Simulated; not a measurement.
# Pt2Si2Th, a composed functional: a self-consistent calculation at fixed positions

Program: an electronic-structure code (development build), plane waves with its own PAW datasets. The cell is a known structure type with other elements put in, at an estimated volume. It was generated, and needn't be a real material.

## Input

Lengths are in Å, energies in eV and positions fractional. Keys for the starting density, mixing and convergence are left out.

```yaml
crystal:
  lattice:
    - [0.0, 4.232959, 0.0]
    - [4.232959, 0.0, 0.0]
    - [2.116479, 2.116479, -5.065319]
  atoms:
    - { symbol: Pt, position: [0.75, 0.25, 0.5] }
    - { symbol: Pt, position: [0.25, 0.75, 0.5] }
    - { symbol: Si, position: [0.37, 0.37, 0.26] }
    - { symbol: Si, position: [0.63, 0.63, 0.74] }
    - { symbol: Th, position: [0.0, 0.0, 0.0] }
kpoints:
  mp_grid: { grid: [3, 3, 2], shift: [0, 0, 0] }
magnetization:
  spin_polarized: false
scf:
  occupations: { method: gaussian, width: 0.0804 }
hamiltonian:
  pseudopotentials: { kind: paw }
  xc:
    exchange: pbe
    correlation: pbe
    exx: { coeff: 0.288, omega: 0.334 }
basis:
  ecutwfc: 420
```

## Result

The hybrid ran on the mesh above. Its free energy and density were then corrected to a 5×5×4 mesh, by adding the change that a PBE run showed between the two meshes.

- Free energy: -39565.7290 eV per cell, -7913.1458 eV per atom (its zero depends on the PAW datasets)
- Valence electrons: 56
- k-points at the start of the run: 8
- Spin: not polarised

Electrons near each atom are the smooth valence density's integral over a sphere (radii in Å: Pt 1.40, Si 1.40, Th 1.40). The spheres may overlap, only waves up to 11 Å⁻¹ are summed, and the values aren't ionic charges.

| Atom | Electrons |
|---|---|
| Pt 1 | 17.33 |
| Pt 2 | 17.33 |
| Si 3 | 3.77 |
| Si 4 | 3.77 |
| Th 5 | 8.42 |

Long-wave Fourier components of the smooth valence density, as its integral over the cell times exp(-iG·r), in electrons:

| h k l | d, Å | Re | Im |
|---|---|---|---|
| 0 0 1 | 5.065 | -22.5 | 0.00 |
| 0 1 0 | 3.906 | 3.23 | 0.00 |
| 0 1 1 | 3.906 | 3.23 | 0.00 |
| 1 0 0 | 3.906 | 3.23 | 0.00 |
| 1 0 1 | 3.906 | 3.23 | 0.00 |
| 1 1 1 | 2.993 | -16.0 | 0.00 |
| 1 -1 0 | 2.993 | -16.0 | 0.00 |
| 0 1 2 | 2.640 | 3.75 | 0.00 |
| 0 1 -1 | 2.640 | 3.75 | 0.00 |
| 1 0 2 | 2.640 | 3.75 | 0.00 |
| 1 0 -1 | 2.640 | 3.75 | 0.00 |
| 1 1 0 | 2.577 | 21.0 | 0.00 |
| 1 1 2 | 2.577 | 21.0 | 0.00 |
| 1 -1 1 | 2.577 | 21.0 | 0.00 |

This state isn't known to be the ground state.
